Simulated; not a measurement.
# Dy2Cl2O4H4, r2SCAN: a self-consistent calculation at fixed positions

Program: an electronic-structure code (development build), plane waves with its own PAW datasets. The cell is a known structure type with other elements put in, then strained and with its atoms displaced. It was generated, and needn't be a real material.

## Input

Lengths are in Å, energies in eV and positions fractional. Keys for the starting density, mixing and convergence are left out.

```yaml
crystal:
  lattice:
    - [6.407216, 0.04823, 0.009951]
    - [0.028118, 3.729512, -0.002653]
    - [-1.990343, -0.019691, 6.57309]
  atoms:
    - { symbol: Dy, position: [0.294903, 0.26278, 0.119629] }
    - { symbol: Dy, position: [0.697855, 0.715933, 0.882988] }
    - { symbol: Cl, position: [0.246652, 0.736974, 0.412894] }
    - { symbol: Cl, position: [0.75832, 0.233487, 0.575947] }
    - { symbol: O, position: [0.107595, 0.75294, 0.901897] }
    - { symbol: O, position: [0.898244, 0.2482, 0.094582] }
    - { symbol: H, position: [0.136386, 0.74537, 0.772246] }
    - { symbol: H, position: [0.874868, 0.269924, 0.230051] }
    - { symbol: O, position: [0.553409, 0.736732, 0.160646] }
    - { symbol: O, position: [0.457969, 0.265656, 0.841924] }
    - { symbol: H, position: [0.655595, 0.74508, 0.305499] }
    - { symbol: H, position: [0.338088, 0.252433, 0.698879] }
kpoints:
  mp_grid: { grid: [3, 5, 3], shift: [0.5, 0.5, 0.5] }
magnetization:
  spin_polarized: false
scf:
  occupations: { method: fermi_dirac }
  lower_state_search: standard
hamiltonian:
  pseudopotentials: { kind: paw }
  xc: r2scan
basis:
  ecutwfc: 500
```

## Result

- Free energy: -25747.0162 eV per cell, -2145.5847 eV per atom (its zero depends on the PAW datasets)
- Energy extrapolated to zero smearing: -25746.7538 eV per cell
- Valence electrons: 82
- k-points at the start of the run: 23
- Spin: not polarised

Electrons near each atom are the smooth valence density's integral over a sphere (radii in Å: Dy 1.40, Cl 1.28, O 0.95, H 0.66). The spheres may overlap, only waves up to 11 Å⁻¹ are summed, and the values aren't ionic charges.

| Atom | Electrons |
|---|---|
| Dy 1 | 17.61 |
| Dy 2 | 17.64 |
| Cl 3 | 6.25 |
| Cl 4 | 6.23 |
| O 5 | 5.86 |
| O 6 | 5.84 |
| H 7 | 1.07 |
| H 8 | 1.00 |
| O 9 | 5.84 |
| O 10 | 5.82 |
| H 11 | 0.91 |
| H 12 | 0.83 |

Long-wave Fourier components of the smooth valence density, as its integral over the cell times exp(-iG·r), in electrons:

| h k l | d, Å | Re | Im |
|---|---|---|---|
| 0 0 1 | 6.576 | 30.5 | -0.54 |
| 1 0 0 | 6.135 | -11.5 | -0.05 |
| 1 0 -1 | 5.315 | 12.3 | 0.26 |
| 1 0 1 | 3.953 | -20.7 | -0.46 |
| 0 1 0 | 3.729 | -5.00 | -0.24 |
| 1 0 -2 | 3.324 | 16.4 | 1.69 |
| 0 0 2 | 3.288 | 3.87 | 0.42 |
| 0 1 -1 | 3.246 | 7.92 | 0.74 |
| 0 1 1 | 3.242 | -14.5 | -0.81 |
| 1 1 0 | 3.207 | -11.9 | -1.61 |
| 1 -1 0 | 3.167 | 16.0 | -0.30 |
| 2 0 -1 | 3.149 | -13.5 | -2.12 |
| 1 1 -1 | 3.072 | -13.6 | -3.21 |
| 2 0 0 | 3.067 | -18.6 | -1.38 |

This state isn't known to be the ground state.
